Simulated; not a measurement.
# La2F2Br2, PBE: a self-consistent calculation at fixed positions

Program: an electronic-structure code (development build), plane waves with its own PAW datasets. The cell is a known structure type with other elements put in, at an estimated volume. It was generated, and needn't be a real material.

## Input

Lengths are in Å, energies in eV and positions fractional. Keys for the starting density, mixing and convergence are left out.

```yaml
crystal:
  lattice:
    - [4.251266, 0.0, 0.0]
    - [0.0, 4.251266, 0.0]
    - [0.0, 0.0, 7.547664]
  atoms:
    - { symbol: La, position: [0.0, 0.5, 0.164] }
    - { symbol: La, position: [0.5, 0.0, 0.836] }
    - { symbol: F, position: [0.0, 0.0, 0.0] }
    - { symbol: F, position: [0.5, 0.5, 0.0] }
    - { symbol: Br, position: [0.0, 0.5, 0.635] }
    - { symbol: Br, position: [0.5, 0.0, 0.365] }
kpoints:
  mp_grid: { grid: [4, 4, 3], shift: [0.0, 0.0, 0.0] }
magnetization:
  spin_polarized: false
scf:
  occupations: { method: fermi_dirac }
  lower_state_search: "off"
hamiltonian:
  pseudopotentials: { kind: paw }
  xc: pbe
basis:
  ecutwfc: 420
```

## Result

- Free energy: -19692.2734 eV per cell, -3282.0456 eV per atom (its zero depends on the PAW datasets)
- Energy extrapolated to zero smearing: -19692.1359 eV per cell
- Valence electrons: 50
- k-points at the start of the run: 12
- Spin: not polarised

Electrons near each atom are the smooth valence density's integral over a sphere (radii in Å: La 1.40, F 0.96, Br 1.40). The spheres may overlap, only waves up to 11 Å⁻¹ are summed, and the values aren't ionic charges.

| Atom | Electrons |
|---|---|
| La 1 | 8.27 |
| La 2 | 8.27 |
| F 3 | 6.75 |
| F 4 | 6.75 |
| Br 5 | 6.07 |
| Br 6 | 6.07 |

Long-wave Fourier components of the smooth valence density, as its integral over the cell times exp(-iG·r), in electrons:

| h k l | d, Å | Re | Im |
|---|---|---|---|
| 0 0 1 | 7.548 | 14.6 | 0.00 |
| 0 0 2 | 3.774 | 5.72 | 0.00 |
| 0 1 1 | 3.704 | 0.00 | 3.39 |
| 0 1 -1 | 3.704 | 0.00 | -3.39 |
| 1 0 1 | 3.704 | 0.00 | -3.39 |
| 1 0 -1 | 3.704 | 0.00 | 3.39 |
| 1 1 0 | 3.006 | -3.04 | 0.00 |
| 1 -1 0 | 3.006 | -3.04 | 0.00 |
| 0 1 2 | 2.822 | 0.00 | 11.5 |
| 0 1 -2 | 2.822 | 0.00 | -11.5 |
| 1 0 2 | 2.822 | 0.00 | -11.5 |
| 1 0 -2 | 2.822 | 0.00 | 11.5 |
| 1 1 1 | 2.793 | 9.98 | 0.00 |
| 1 1 -1 | 2.793 | 9.98 | 0.00 |

This state isn't known to be the ground state.
